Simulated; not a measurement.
# C2H5, r2SCAN0: a self-consistent calculation at fixed positions

Program: an electronic-structure code (development build), plane waves with its own PAW datasets. The system is an isolated atom, molecule or cluster in a periodic box.

## Input

Lengths are in Å, energies in eV and positions fractional. Keys for the starting density, mixing and convergence are left out.

```yaml
crystal:
  lattice:
    - [12.633857, 0.0, 0.0]
    - [0.0, 11.905212, 0.0]
    - [0.0, 0.0, 11.470958]
  atoms:
    - { symbol: C, position: [0.454948961, 0.466431442, 0.495372234], spin: 1.0 }
    - { symbol: C, position: [0.552182579, 0.551881818, 0.479057713], spin: 0.0 }
    - { symbol: H, position: [0.387603775, 0.499774969, 0.455810327], spin: 0.0 }
    - { symbol: H, position: [0.470547006, 0.387101993, 0.454597221], spin: 0.0 }
    - { symbol: H, position: [0.566758605, 0.582544817, 0.565665799], spin: 0.0 }
    - { symbol: H, position: [0.612396225, 0.508919671, 0.434594207], spin: 0.0 }
    - { symbol: H, position: [0.513966108, 0.612898007, 0.434334201], spin: 0.0 }
kpoints:
  mp_grid: { grid: [1, 1, 1], shift: [0, 0, 0] }
magnetization:
  spin_polarized: true
scf:
  occupations: { method: fermi_dirac }
hamiltonian:
  pseudopotentials: { kind: paw }
  xc: r2scan0
basis:
  ecutwfc: 500
```

## Result

- Free energy: -581.5313 eV per cell, -83.0759 eV per atom (its zero depends on the PAW datasets)
- Valence electrons: 13
- k-points at the start of the run: 1
- Spin: collinear
- Total spin moment of the cell: about 1.0 μB

Electrons near each atom are the smooth valence density's integral over a sphere (radii in Å: C 1.06, H 0.66). The spheres may overlap, only waves up to 11 Å⁻¹ are summed, and the values aren't ionic charges. The spin moments are the program's own, from other spheres that don't overlap.

| Atom | Electrons | Spin moment, μB |
|---|---|---|
| C 1 | 4.21 | 0.17 |
| C 2 | 4.69 | 0.00 |
| H 3 | 0.95 | 0.00 |
| H 4 | 0.91 | 0.00 |
| H 5 | 0.89 | 0.01 |
| H 6 | 0.93 | 0.00 |
| H 7 | 0.99 | 0.01 |

Long-wave Fourier components of the smooth valence density, as its integral over the cell times exp(-iG·r), in electrons:

| h k l | d, Å | Re | Im |
|---|---|---|---|
| 1 0 0 | 12.634 | -11.7 | 0.45 |
| 0 1 0 | 11.905 | -11.7 | 0.94 |
| 0 0 1 | 11.471 | -12.2 | -1.48 |
| 1 1 0 | 8.664 | 9.48 | -1.21 |
| 1 -1 0 | 8.664 | 11.5 | 0.47 |
| 1 0 1 | 8.493 | 11.1 | 0.92 |
| 1 0 -1 | 8.493 | 10.9 | -1.68 |
| 0 1 1 | 8.260 | 11.1 | 0.47 |
| 0 1 -1 | 8.260 | 10.9 | -2.15 |
| 1 1 1 | 6.914 | -9.07 | -0.03 |
| 1 1 -1 | 6.914 | -8.80 | 2.14 |
| 1 -1 1 | 6.914 | -10.9 | -1.65 |
| 1 -1 -1 | 6.914 | -10.9 | 0.76 |
| 2 0 0 | 6.317 | 8.43 | -0.75 |

This state isn't known to be the ground state.
